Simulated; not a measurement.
# Cu3O6SmSBa2, PBE: a self-consistent calculation at fixed positions

Program: an electronic-structure code (development build), plane waves with its own PAW datasets. The cell is a crystal's, with a point defect. It was generated, and needn't be a real material.

## Input

Lengths are in Å, energies in eV and positions fractional. Keys for the starting density, mixing and convergence are left out.

```yaml
crystal:
  lattice:
    - [4.036092, 0.007048, 0.011675]
    - [0.007151, 4.097681, -0.012582]
    - [0.035582, -0.037796, 12.374707]
  atoms:
    - { symbol: Cu, position: [0.004313, 0.999599, 0.998976] }
    - { symbol: O, position: [0.001934, 0.497628, 0.997946] }
    - { symbol: Sm, position: [0.502297, 0.500591, 0.500405] }
    - { symbol: O, position: [0.497805, 0.991842, 0.360971] }
    - { symbol: S, position: [0.501703, 0.000666, 0.636935] }
    - { symbol: O, position: [0.999315, 0.49302, 0.359655] }
    - { symbol: O, position: [0.993358, 0.509178, 0.646628] }
    - { symbol: Cu, position: [0.999689, 0.001204, 0.348793] }
    - { symbol: Cu, position: [0.996374, 0.004848, 0.65275] }
    - { symbol: O, position: [0.007057, 0.990631, 0.167719] }
    - { symbol: O, position: [0.996183, 0.990797, 0.832381] }
    - { symbol: Ba, position: [0.504583, 0.496528, 0.178342] }
    - { symbol: Ba, position: [0.483374, 0.506257, 0.818055] }
kpoints:
  mp_grid: { grid: [5, 5, 2], shift: [0.0, 0.5, 0.0] }
magnetization:
  spin_polarized: false
scf:
  occupations: { method: fermi_dirac }
  lower_state_search: "off"
hamiltonian:
  pseudopotentials: { kind: paw }
  xc: pbe
basis:
  ecutwfc: 420
```

## Result

- Free energy: -44325.4238 eV per cell, -3409.6480 eV per atom (its zero depends on the PAW datasets)
- Energy extrapolated to zero smearing: -44325.0002 eV per cell
- Valence electrons: 135
- k-points at the start of the run: 26
- Spin: not polarised

Electrons near each atom are the smooth valence density's integral over a sphere (radii in Å: Cu 1.40, O 0.95, Sm 1.40, S 1.32, Ba 1.40). The spheres may overlap, only waves up to 11 Å⁻¹ are summed, and the values aren't ionic charges.

| Atom | Electrons |
|---|---|
| Cu 1 | 18.51 |
| O 2 | 5.51 |
| Sm 3 | 13.58 |
| O 4 | 5.55 |
| S 5 | 5.95 |
| O 6 | 5.55 |
| O 7 | 5.55 |
| Cu 8 | 18.66 |
| Cu 9 | 19.33 |
| O 10 | 5.51 |
| O 11 | 5.53 |
| Ba 12 | 7.35 |
| Ba 13 | 7.39 |

Long-wave Fourier components of the smooth valence density, as its integral over the cell times exp(-iG·r), in electrons:

| h k l | d, Å | Re | Im |
|---|---|---|---|
| 0 0 1 | 12.374 | -13.3 | 0.37 |
| 0 0 2 | 6.187 | 5.11 | 0.96 |
| 0 0 3 | 4.125 | 37.6 | -1.21 |
| 0 1 0 | 4.098 | 30.5 | 0.41 |
| 1 0 0 | 4.036 | 43.7 | -0.24 |
| 0 1 -1 | 3.897 | 4.52 | 1.55 |
| 0 1 1 | 3.883 | 4.18 | -0.74 |
| 1 0 1 | 3.844 | 13.3 | 0.20 |
| 1 0 -1 | 3.831 | 13.7 | -2.61 |
| 0 1 -2 | 3.426 | -7.75 | -1.98 |
| 0 1 2 | 3.407 | -8.34 | 1.55 |
| 1 0 2 | 3.389 | 0.54 | -1.09 |
| 1 0 -2 | 3.372 | -0.90 | 0.60 |
| 0 0 4 | 3.094 | -15.7 | 0.74 |

This state isn't known to be the ground state.
